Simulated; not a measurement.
# Ba2Zr4Si4, r2SCAN: a self-consistent calculation at fixed positions

Program: an electronic-structure code (development build), plane waves with its own PAW datasets. The cell is a known structure type with other elements put in, then strained and with its atoms displaced. It was generated, and needn't be a real material.

## Input

Lengths are in Å, energies in eV and positions fractional. Keys for the starting density, mixing and convergence are left out.

```yaml
crystal:
  lattice:
    - [4.605275, 0.05679, 0.055514]
    - [0.05679, 4.492479, 0.11115]
    - [0.129858, 0.260003, 10.747608]
  atoms:
    - { symbol: Ba, position: [0.247362, 0.249252, 0.750336] }
    - { symbol: Ba, position: [0.755631, 0.755796, 0.252902] }
    - { symbol: Zr, position: [0.255186, 0.251708, 0.133463] }
    - { symbol: Zr, position: [0.740307, 0.738308, 0.867325] }
    - { symbol: Zr, position: [0.757728, 0.248501, 0.495488] }
    - { symbol: Zr, position: [0.258977, 0.743776, 0.497931] }
    - { symbol: Si, position: [0.247876, 0.247019, 0.37404] }
    - { symbol: Si, position: [0.740565, 0.758848, 0.626686] }
    - { symbol: Si, position: [0.758729, 0.254621, 0.002311] }
    - { symbol: Si, position: [0.246902, 0.744727, 0.000657] }
kpoints:
  mp_grid: { grid: [4, 4, 2], shift: [0.0, 0.5, 0.0] }
magnetization:
  spin_polarized: false
scf:
  occupations: { method: fermi_dirac }
  lower_state_search: "off"
hamiltonian:
  pseudopotentials: { kind: paw }
  xc: r2scan
basis:
  ecutwfc: 500
```

## Result

- Free energy: -31266.7411 eV per cell, -3126.6741 eV per atom (its zero depends on the PAW datasets)
- Energy extrapolated to zero smearing: -31266.5960 eV per cell
- Valence electrons: 84
- k-points at the start of the run: 16
- Spin: not polarised

Electrons near each atom are the smooth valence density's integral over a sphere (radii in Å: Ba 1.40, Zr 1.40, Si 1.40). The spheres may overlap, only waves up to 11 Å⁻¹ are summed, and the values aren't ionic charges.

| Atom | Electrons |
|---|---|
| Ba 1 | 7.47 |
| Ba 2 | 7.48 |
| Zr 3 | 10.21 |
| Zr 4 | 10.21 |
| Zr 5 | 10.24 |
| Zr 6 | 10.24 |
| Si 7 | 3.78 |
| Si 8 | 3.72 |
| Si 9 | 3.45 |
| Si 10 | 3.45 |

Long-wave Fourier components of the smooth valence density, as its integral over the cell times exp(-iG·r), in electrons:

| h k l | d, Å | Re | Im |
|---|---|---|---|
| 0 0 1 | 10.736 | -5.43 | -0.56 |
| 0 0 2 | 5.368 | 8.74 | 0.96 |
| 1 0 0 | 4.603 | -0.51 | -0.02 |
| 0 1 0 | 4.487 | -0.72 | -0.04 |
| 1 0 1 | 4.267 | -4.27 | -0.50 |
| 0 1 1 | 4.214 | -4.83 | -0.57 |
| 1 0 -1 | 4.196 | 3.81 | 0.32 |
| 0 1 -1 | 4.071 | 3.80 | 0.39 |
| 0 0 3 | 3.579 | -19.6 | -0.94 |
| 1 0 2 | 3.535 | -10.9 | -0.01 |
| 0 1 2 | 3.528 | -10.9 | -0.45 |
| 1 0 -2 | 3.455 | 10.5 | 0.10 |
| 0 1 -2 | 3.364 | 9.72 | 0.54 |
| 1 1 0 | 3.253 | -7.88 | -0.88 |

This state isn't known to be the ground state.
